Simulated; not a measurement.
# Nb3Mn3Ge3, r2SCANh: a self-consistent calculation at fixed positions

Program: an electronic-structure code (development build), plane waves with its own PAW datasets. The cell matches entry 1008964 of the Crystallography Open Database, at 0.988 times its volume per atom.

## Input

Lengths are in Å, energies in eV and positions fractional. Keys for the starting density, mixing and convergence are left out.

```yaml
crystal:
  lattice:
    - [6.514562, 0.0, 0.0]
    - [-3.257281, 5.64178, 0.0]
    - [0.0, 0.0, 3.616877]
  atoms:
    - { symbol: Nb, position: [0.582, 0.0, 0.5] }
    - { symbol: Nb, position: [0.418, 0.418, 0.5] }
    - { symbol: Nb, position: [0.0, 0.582, 0.5] }
    - { symbol: Mn, position: [0.252, 0.0, 0.0] }
    - { symbol: Mn, position: [0.748, 0.748, 0.0] }
    - { symbol: Mn, position: [0.0, 0.252, 0.0] }
    - { symbol: Ge, position: [0.3333, 0.6667, 0.0] }
    - { symbol: Ge, position: [0.6667, 0.3333, 0.0] }
    - { symbol: Ge, position: [0.0, 0.0, 0.5] }
kpoints:
  mp_grid: { grid: [2, 2, 4], shift: [0, 0, 0] }
magnetization:
  spin_polarized: false
scf:
  occupations: { method: fermi_dirac }
hamiltonian:
  pseudopotentials: { kind: paw }
  xc: r2scanh
basis:
  ecutwfc: 500
```

## Result

The hybrid ran on the mesh above. Its free energy and density were then corrected to a 3×3×5 mesh, by adding the change that an r2SCAN run showed between the two meshes.

- Free energy: -38306.4622 eV per cell, -4256.2736 eV per atom (its zero depends on the PAW datasets)
- Valence electrons: 126
- k-points at the start of the run: 9
- Spin: not polarised

Electrons near each atom are the smooth valence density's integral over a sphere (radii in Å: Nb 1.40, Mn 1.40, Ge 1.40). The spheres may overlap, only waves up to 11 Å⁻¹ are summed, and the values aren't ionic charges.

| Atom | Electrons |
|---|---|
| Nb 1 | 11.31 |
| Nb 2 | 11.31 |
| Nb 3 | 11.31 |
| Mn 4 | 14.86 |
| Mn 5 | 14.86 |
| Mn 6 | 14.86 |
| Ge 7 | 13.65 |
| Ge 8 | 13.65 |
| Ge 9 | 13.59 |

Long-wave Fourier components of the smooth valence density, as the integral over the cell of the density times exp(-iG·r), in electrons:

| h k l | d, Å | Re | Im |
|---|---|---|---|
| 1 0 0 | 5.642 | 5.24 | 0.00 |
| 0 1 0 | 5.642 | 5.24 | 0.00 |
| 1 -1 0 | 5.642 | 5.23 | 0.00 |
| 0 0 1 | 3.617 | 21.2 | 0.00 |
| 1 1 0 | 3.257 | 10.2 | -8.70 |
| 2 -1 0 | 3.257 | 10.2 | 8.70 |
| 1 -2 0 | 3.257 | 10.2 | -8.70 |
| 0 1 1 | 3.045 | -4.21 | 0.00 |
| 0 1 -1 | 3.045 | -4.21 | 0.00 |
| 1 0 1 | 3.045 | -4.21 | 0.00 |
| 1 0 -1 | 3.045 | -4.21 | 0.00 |
| 1 -1 1 | 3.045 | -4.22 | 0.00 |
| 1 -1 -1 | 3.045 | -4.22 | 0.00 |
| 2 0 0 | 2.821 | 2.61 | 0.00 |

This state isn't known to be the ground state. Spin polarisation was switched off, and a magnetic state may lie much lower.
